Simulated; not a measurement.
# BiCm, BLYP: a self-consistent calculation at fixed positions

Program: an electronic-structure code (development build), plane waves with its own PAW datasets. The cell matches entry 1527406 of the Crystallography Open Database, at 0.983 times its volume per atom.

## Input

Lengths are in Å, energies in eV and positions fractional. Keys for the starting density, mixing and convergence are left out.

```yaml
crystal:
  lattice:
    - [0.0, 3.145937, 3.145937]
    - [3.145937, 0.0, 3.145937]
    - [3.145937, 3.145937, 0.0]
  atoms:
    - { symbol: Bi, position: [0.0, 0.0, 0.0] }
    - { symbol: Cm, position: [0.5, 0.5, 0.5] }
kpoints:
  mp_grid: { grid: [5, 5, 5], shift: [0.0, 0.0, 0.0] }
magnetization:
  spin_polarized: false
scf:
  occupations: { method: fermi_dirac, width: 0.0533 }
  lower_state_search: "off"
hamiltonian:
  pseudopotentials: { kind: paw }
  xc: blyp
basis:
  ecutwfc: 420
```

## Result

- Free energy: -28650.7603 eV per cell, -14325.3802 eV per atom (its zero depends on the PAW datasets)
- Energy extrapolated to zero smearing: -28650.6272 eV per cell
- Valence electrons: 33
- k-points at the start of the run: 10
- Spin: not polarised

Electrons near each atom are the smooth valence density's integral over a sphere (radii in Å: Bi 1.40, Cm 1.40). The spheres may overlap, only waves up to 11 Å⁻¹ are summed, and the values aren't ionic charges.

| Atom | Electrons |
|---|---|
| Bi 1 | 13.12 |
| Cm 2 | 15.50 |

Long-wave Fourier components of the smooth valence density, as its integral over the cell times exp(-iG·r), in electrons:

| h k l | d, Å | Re | Im |
|---|---|---|---|
| 0 0 1 | 3.633 | -1.86 | 0.00 |
| 0 1 0 | 3.633 | -1.86 | 0.00 |
| 1 0 0 | 3.633 | -1.86 | 0.00 |
| 1 1 1 | 3.633 | -1.86 | 0.00 |
| 0 1 1 | 3.146 | 18.4 | 0.00 |
| 1 0 1 | 3.146 | 18.4 | 0.00 |
| 1 1 0 | 3.146 | 18.4 | 0.00 |
| 0 1 -1 | 2.224 | 11.8 | 0.00 |
| 1 0 -1 | 2.224 | 11.8 | 0.00 |
| 1 1 2 | 2.224 | 11.8 | 0.00 |
| 1 2 1 | 2.224 | 11.8 | 0.00 |
| 1 -1 0 | 2.224 | 11.8 | 0.00 |
| 2 1 1 | 2.224 | 11.8 | 0.00 |
| 0 1 2 | 1.897 | -1.17 | 0.00 |

A later search on this cell and these settings reached a state 4.6 meV per atom lower, so the state above isn't the ground state.
